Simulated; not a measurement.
# S3Cu3, a composed functional: a self-consistent calculation at fixed positions

Program: an electronic-structure code (development build), plane waves with its own PAW datasets. The cell is a known structure type with other elements put in, at an estimated volume. It was generated, and needn't be a real material.

## Input

Lengths are in Å, energies in eV and positions fractional. Keys for the starting density, mixing and convergence are left out.

```yaml
crystal:
  lattice:
    - [5.78926645, 0.0, 0.0]
    - [-2.5940021, 5.17559401, 0.0]
    - [-2.5940021, -4.20169341, 3.02200731]
  atoms:
    - { symbol: S, position: [0.714, 0.714, 0.361] }
    - { symbol: S, position: [0.361, 0.714, 0.714] }
    - { symbol: S, position: [0.714, 0.361, 0.714] }
    - { symbol: Cu, position: [0.0, 0.0, 0.264], spin: 1.0 }
    - { symbol: Cu, position: [0.264, 0.0, 0.0], spin: 1.0 }
    - { symbol: Cu, position: [0.0, 0.264, 0.0], spin: 1.0 }
kpoints:
  mp_grid: { grid: [4, 4, 4], shift: [0, 0, 0] }
magnetization:
  spin_polarized: true
scf:
  occupations: { method: fermi_dirac }
hamiltonian:
  pseudopotentials: { kind: paw }
  xc: { exchange: pbe, correlation: pbe, exx: { coeff: 0.082 } }
basis:
  ecutwfc: 420
```

## Result

The hybrid ran on the mesh above. Its free energy and density were then corrected to a 6×6×6 mesh, by adding the change that a PBE run showed between the two meshes.

- Free energy: -22581.3347 eV per cell, -3763.5558 eV per atom (its zero depends on the PAW datasets)
- Valence electrons: 75
- k-points at the start of the run: 13
- Spin: collinear, with every site's spin moment under 0.01 μB

Electrons near each atom are the smooth valence density's integral over a sphere (radii in Å: S 1.32, Cu 1.40). The spheres may overlap, only waves up to 11 Å⁻¹ are summed, and the values aren't ionic charges.

| Atom | Electrons |
|---|---|
| S 1 | 5.37 |
| S 2 | 5.37 |
| S 3 | 5.37 |
| Cu 4 | 18.79 |
| Cu 5 | 18.79 |
| Cu 6 | 18.79 |

Long-wave Fourier components of the smooth valence density, as the integral over the cell of the density times exp(-iG·r), in electrons:

| h k l | d, Å | Re | Im |
|---|---|---|---|
| 0 1 -1 | 4.926 | 13.1 | 0.00 |
| 1 -1 0 | 4.926 | 13.1 | 0.00 |
| 1 0 -1 | 4.926 | 13.1 | 0.00 |
| 0 0 1 | 3.022 | 25.0 | -11.4 |
| 0 1 0 | 3.022 | 25.0 | -11.4 |
| 1 0 0 | 3.022 | 25.0 | -11.4 |
| 1 1 -2 | 2.844 | -19.9 | -24.7 |
| 1 -2 1 | 2.844 | -19.9 | -24.7 |
| 2 -1 -1 | 2.844 | -19.9 | 24.7 |
| 1 -1 1 | 2.576 | -4.23 | -17.1 |
| 1 -1 -1 | 2.576 | -4.23 | 17.1 |
| 1 1 -1 | 2.576 | -4.23 | -17.1 |
| 0 2 -2 | 2.463 | -12.0 | 0.00 |
| 2 -2 0 | 2.463 | -12.0 | 0.00 |

This state isn't known to be the ground state.
